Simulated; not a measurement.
# YCo4, PBE: a self-consistent calculation at fixed positions

Program: an electronic-structure code (development build), plane waves with its own PAW datasets. The cell is a crystal's, with a point defect. It was generated, and needn't be a real material.

## Input

Lengths are in Å, energies in eV and positions fractional. Keys for the starting density, mixing and convergence are left out.

```yaml
crystal:
  lattice:
    - [2.429089, 4.183724, -0.034951]
    - [-2.429666, 4.184057, 0.003996]
    - [-0.03155, -0.014478, 3.926669]
  atoms:
    - { symbol: "Y", position: [0.983924, 0.966049, 0.005135] }
    - { symbol: Co, position: [0.50461, 0.535207, 0.576619] }
    - { symbol: Co, position: [0.502435, 0.023692, 0.485348] }
    - { symbol: Co, position: [0.982025, 0.494365, 0.528031] }
    - { symbol: Co, position: [0.322109, 0.373208, 0.97917] }
kpoints:
  mp_grid: { grid: [4, 4, 5], shift: [0.0, 0.5, 0.0] }
magnetization:
  spin_polarized: false
scf:
  occupations: { method: cold, width: 0.0823 }
  lower_state_search: "off"
hamiltonian:
  pseudopotentials: { kind: paw }
  xc: pbe
basis:
  ecutwfc: 420
```

## Result

- Free energy: -24351.7392 eV per cell, -4870.3478 eV per atom (its zero depends on the PAW datasets)
- Energy extrapolated to zero smearing: -24351.7397 eV per cell
- Valence electrons: 79
- k-points at the start of the run: 40
- Spin: not polarised

Electrons near each atom are the smooth valence density's integral over a sphere (radii in Å: Y 1.40, Co 1.39). The spheres may overlap, only waves up to 11 Å⁻¹ are summed, and the values aren't ionic charges.

| Atom | Electrons |
|---|---|
| Y 1 | 8.96 |
| Co 2 | 16.92 |
| Co 3 | 16.77 |
| Co 4 | 16.83 |
| Co 5 | 17.07 |

Long-wave Fourier components of the smooth valence density, as its integral over the cell times exp(-iG·r), in electrons:

| h k l | d, Å | Re | Im |
|---|---|---|---|
| 0 1 0 | 4.202 | -17.3 | -8.24 |
| 1 0 0 | 4.201 | -13.7 | -9.96 |
| 1 1 0 | 4.184 | -12.5 | 12.5 |
| 0 0 1 | 3.926 | -19.6 | 9.37 |
| 1 0 -1 | 2.894 | 9.65 | -9.07 |
| 0 1 1 | 2.883 | 6.75 | -17.9 |
| 1 1 -1 | 2.874 | 13.7 | 11.7 |
| 0 1 -1 | 2.854 | 6.97 | 2.34 |
| 1 1 1 | 2.853 | 14.5 | 19.2 |
| 1 0 1 | 2.844 | 11.7 | -15.5 |
| 1 -1 0 | 2.429 | 3.23 | 2.81 |
| 1 2 0 | 2.419 | 3.92 | 7.80 |
| 2 1 0 | 2.419 | 4.15 | -1.38 |
| 0 2 0 | 2.101 | 31.0 | 4.63 |

This state isn't known to be the ground state.
